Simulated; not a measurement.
# Pt2Ir2Ge2S4, a composed functional: a self-consistent calculation at fixed positions

Program: an electronic-structure code (development build), plane waves with its own PAW datasets. The cell is a slab in vacuum. It was generated, and needn't be a real material.

## Input

Lengths are in Å, energies in eV and positions fractional. Keys for the starting density, mixing and convergence are left out.

```yaml
crystal:
  lattice:
    - [3.851136, 0.0, 0.0]
    - [-1.755689, -10.039634, 0.0]
    - [0.0, 0.0, 20.87950029]
  atoms:
    - { symbol: Pt, position: [0.349888, 0.533887, 0.46186693] }
    - { symbol: Pt, position: [0.96114, 0.851825, 0.52573519] }
    - { symbol: Ir, position: [0.590094, 0.212014, 0.59290214] }
    - { symbol: Ir, position: [0.625949, 0.165192, 0.43218634] }
    - { symbol: Ge, position: [0.42623, 0.703738, 0.53689175] }
    - { symbol: Ge, position: [0.840819, 0.573812, 0.40821276] }
    - { symbol: S, position: [0.552288, 0.069696, 0.51198258] }
    - { symbol: S, position: [0.734931, 0.416555, 0.53478457] }
    - { symbol: S, position: [0.184575, 0.292037, 0.4158737] }
    - { symbol: S, position: [0.985223, 0.836977, 0.40709787] }
kpoints:
  mp_grid: { grid: [5, 2, 1], shift: [0.0, 0.0, 0.0] }
magnetization:
  spin_polarized: false
scf:
  occupations: { method: fermi_dirac }
  lower_state_search: "off"
hamiltonian:
  pseudopotentials: { kind: paw }
  xc:
    exchange: { pbe: { weight: 1.0, kappa: 1.119, mu: 0.1717 } }
    correlation: { pbe: { weight: 1.0, beta: 0.0836 } }
efield:
  axis: 3
  dipole_correction: true
basis:
  ecutwfc: 420
```

## Result

- Free energy: -60697.5336 eV per cell, -6069.7534 eV per atom (its zero depends on the PAW datasets)
- Energy extrapolated to zero smearing: -60697.4038 eV per cell
- Valence electrons: 122
- k-points at the start of the run: 6
- Spin: not polarised

Electrons near each atom are the smooth valence density's integral over a sphere (radii in Å: Pt 1.40, Ir 1.40, Ge 1.40, S 1.32). The spheres may overlap, only waves up to 11 Å⁻¹ are summed, and the values aren't ionic charges.

| Atom | Electrons |
|---|---|
| Pt 1 | 17.33 |
| Pt 2 | 16.90 |
| Ir 3 | 15.73 |
| Ir 4 | 16.32 |
| Ge 5 | 13.09 |
| Ge 6 | 13.22 |
| S 7 | 6.12 |
| S 8 | 5.16 |
| S 9 | 5.38 |
| S 10 | 5.03 |

Long-wave Fourier components of the smooth valence density, as its integral over the cell times exp(-iG·r), in electrons:

| h k l | d, Å | Re | Im |
|---|---|---|---|
| 0 0 1 | 20.880 | -111 | -7.94 |
| 0 0 2 | 10.440 | 81.5 | 12.9 |
| 0 1 0 | 10.040 | -8.64 | 0.95 |
| 0 1 1 | 9.048 | 10.3 | 5.04 |
| 0 1 -1 | 9.048 | 5.25 | -11.5 |
| 0 1 2 | 7.236 | -7.62 | -5.12 |
| 0 1 -2 | 7.236 | -3.27 | 23.3 |
| 0 0 3 | 6.960 | -44.1 | -13.0 |
| 0 1 3 | 5.720 | -0.10 | 0.44 |
| 0 1 -3 | 5.720 | 4.60 | -32.4 |
| 0 0 4 | 5.220 | 10.0 | 8.59 |
| 0 2 0 | 5.020 | -13.5 | -19.7 |
| 0 2 1 | 4.881 | 5.10 | 6.59 |
| 0 2 -1 | 4.881 | 17.3 | 27.0 |

This state isn't known to be the ground state.
